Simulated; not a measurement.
# Cl8Pa2, HSE06: a self-consistent calculation at fixed positions

Program: an electronic-structure code (development build), plane waves with its own PAW datasets. The cell is a known structure type with other elements put in, at an estimated volume. It was generated, and needn't be a real material.

## Input

Lengths are in Å, energies in eV and positions fractional. Keys for the starting density, mixing and convergence are left out.

```yaml
crystal:
  lattice:
    - [-4.253646, 4.253646, 3.835705]
    - [4.253646, -4.253646, 3.835705]
    - [4.253646, 4.253646, -3.835705]
  atoms:
    - { symbol: Cl, position: [0.361, 0.804, 0.557] }
    - { symbol: Cl, position: [0.804, 0.747, 0.443] }
    - { symbol: Cl, position: [0.747, 0.804, 0.943] }
    - { symbol: Cl, position: [0.804, 0.361, 0.057] }
    - { symbol: Cl, position: [0.639, 0.196, 0.443] }
    - { symbol: Cl, position: [0.196, 0.639, 0.943] }
    - { symbol: Cl, position: [0.253, 0.196, 0.057] }
    - { symbol: Cl, position: [0.196, 0.253, 0.557] }
    - { symbol: Pa, position: [0.125, 0.875, 0.25] }
    - { symbol: Pa, position: [0.875, 0.125, 0.75] }
kpoints:
  mp_grid: { grid: [2, 2, 2], shift: [0, 0, 0] }
magnetization:
  spin_polarized: false
scf:
  occupations: { method: fermi_dirac }
hamiltonian:
  pseudopotentials: { kind: paw }
  xc: hse06
basis:
  ecutwfc: 420
```

## Result

The hybrid ran on the mesh above. Its free energy and density were then corrected to a 3×3×3 mesh, by adding the change that a PBE run showed between the two meshes.

- Free energy: -35957.2764 eV per cell, -3595.7276 eV per atom (its zero depends on the PAW datasets)
- Valence electrons: 82
- k-points at the start of the run: 4
- Spin: not polarised

Electrons near each atom are the smooth valence density's integral over a sphere (radii in Å: Cl 1.28, Pa 1.40). The spheres may overlap, only waves up to 11 Å⁻¹ are summed, and the values aren't ionic charges.

| Atom | Electrons |
|---|---|
| Cl 1 | 6.26 |
| Cl 2 | 6.26 |
| Cl 3 | 6.26 |
| Cl 4 | 6.26 |
| Cl 5 | 6.26 |
| Cl 6 | 6.26 |
| Cl 7 | 6.26 |
| Cl 8 | 6.26 |
| Pa 9 | 9.50 |
| Pa 10 | 9.50 |

Long-wave Fourier components of the smooth valence density, as its integral over the cell times exp(-iG·r), in electrons:

| h k l | d, Å | Re | Im |
|---|---|---|---|
| 0 1 0 | 5.697 | 13.1 | 0.00 |
| 0 1 -1 | 5.697 | -13.1 | 0.00 |
| 1 0 0 | 5.697 | 13.1 | 0.00 |
| 1 0 -1 | 5.697 | 13.1 | 0.00 |
| 1 -1 1 | 4.254 | -19.2 | 0.00 |
| 1 -1 -1 | 4.254 | 19.2 | 0.00 |
| 2 -1 -1 | 3.408 | -1.61 | 0.00 |
| 0 1 1 | 3.408 | -1.61 | 0.00 |
| 0 1 -2 | 3.408 | 1.61 | 0.00 |
| 1 0 1 | 3.408 | 1.61 | 0.00 |
| 1 0 -2 | 3.408 | 1.61 | 0.00 |
| 1 -2 0 | 3.408 | 1.61 | 0.00 |
| 1 -2 1 | 3.408 | 1.61 | 0.00 |
| 2 -1 0 | 3.408 | 1.61 | 0.00 |

This state isn't known to be the ground state.
